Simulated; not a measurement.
# Br3GeCs, PBE with spin-orbit coupling: a self-consistent calculation at fixed positions

Program: an electronic-structure code (development build), plane waves with its own PAW datasets. The cell is a known structure type with other elements put in, at an estimated volume. It was generated, and needn't be a real material.

## Input

Lengths are in Å, energies in eV and positions fractional. Keys for the starting density, mixing and convergence are left out.

```yaml
crystal:
  lattice:
    - [5.724115, 0.0, 0.0]
    - [0.0, 5.724115, 0.0]
    - [0.0, 0.0, 5.724115]
  atoms:
    - { symbol: Br, position: [0.0, 0.5, 0.5] }
    - { symbol: Br, position: [0.5, 0.0, 0.5] }
    - { symbol: Br, position: [0.5, 0.5, 0.0] }
    - { symbol: Ge, position: [0.5, 0.5, 0.5] }
    - { symbol: Cs, position: [0.0, 0.0, 0.0] }
kpoints:
  mp_grid: { grid: [3, 3, 3], shift: [0.5, 0.5, 0.5] }
magnetization:
  noncollinear: true
  spin_orbit: true
scf:
  occupations: { method: fermi_dirac, width: 0.0779 }
hamiltonian:
  pseudopotentials: { kind: paw_fr }
  xc: pbe
basis:
  ecutwfc: 420
```

## Result

- Free energy: -18326.1270 eV per cell, -3665.2254 eV per atom (its zero depends on the PAW datasets)
- Energy extrapolated to zero smearing: -18326.1268 eV per cell
- Valence electrons: 44
- k-points at the start of the run: 4
- Spin: spinor wavefunctions, with every site's spin moment under 0.01 μB

Electrons near each atom are the smooth valence density's integral over a sphere (radii in Å: Br 1.40, Ge 1.40, Cs 1.40). The spheres may overlap, only waves up to 11 Å⁻¹ are summed, and the values aren't ionic charges.

| Atom | Electrons |
|---|---|
| Br 1 | 6.01 |
| Br 2 | 6.01 |
| Br 3 | 6.01 |
| Ge 4 | 12.28 |
| Cs 5 | 6.70 |

Long-wave Fourier components of the smooth valence density, as its integral over the cell times exp(-iG·r), in electrons:

| h k l | d, Å | Re | Im |
|---|---|---|---|
| 0 0 1 | 5.724 | -11.4 | 0.00 |
| 0 1 0 | 5.724 | -11.4 | 0.00 |
| 1 0 0 | 5.724 | -11.4 | 0.00 |
| 0 1 1 | 4.048 | 11.2 | 0.00 |
| 0 1 -1 | 4.048 | 11.2 | 0.00 |
| 1 0 1 | 4.048 | 11.2 | 0.00 |
| 1 0 -1 | 4.048 | 11.2 | 0.00 |
| 1 1 0 | 4.048 | 11.2 | 0.00 |
| 1 -1 0 | 4.048 | 11.2 | 0.00 |
| 1 1 1 | 3.305 | 3.72 | 0.00 |
| 1 1 -1 | 3.305 | 3.72 | 0.00 |
| 1 -1 1 | 3.305 | 3.72 | 0.00 |
| 1 -1 -1 | 3.305 | 3.72 | 0.00 |
| 0 0 2 | 2.862 | 19.8 | 0.00 |

This state isn't known to be the ground state.
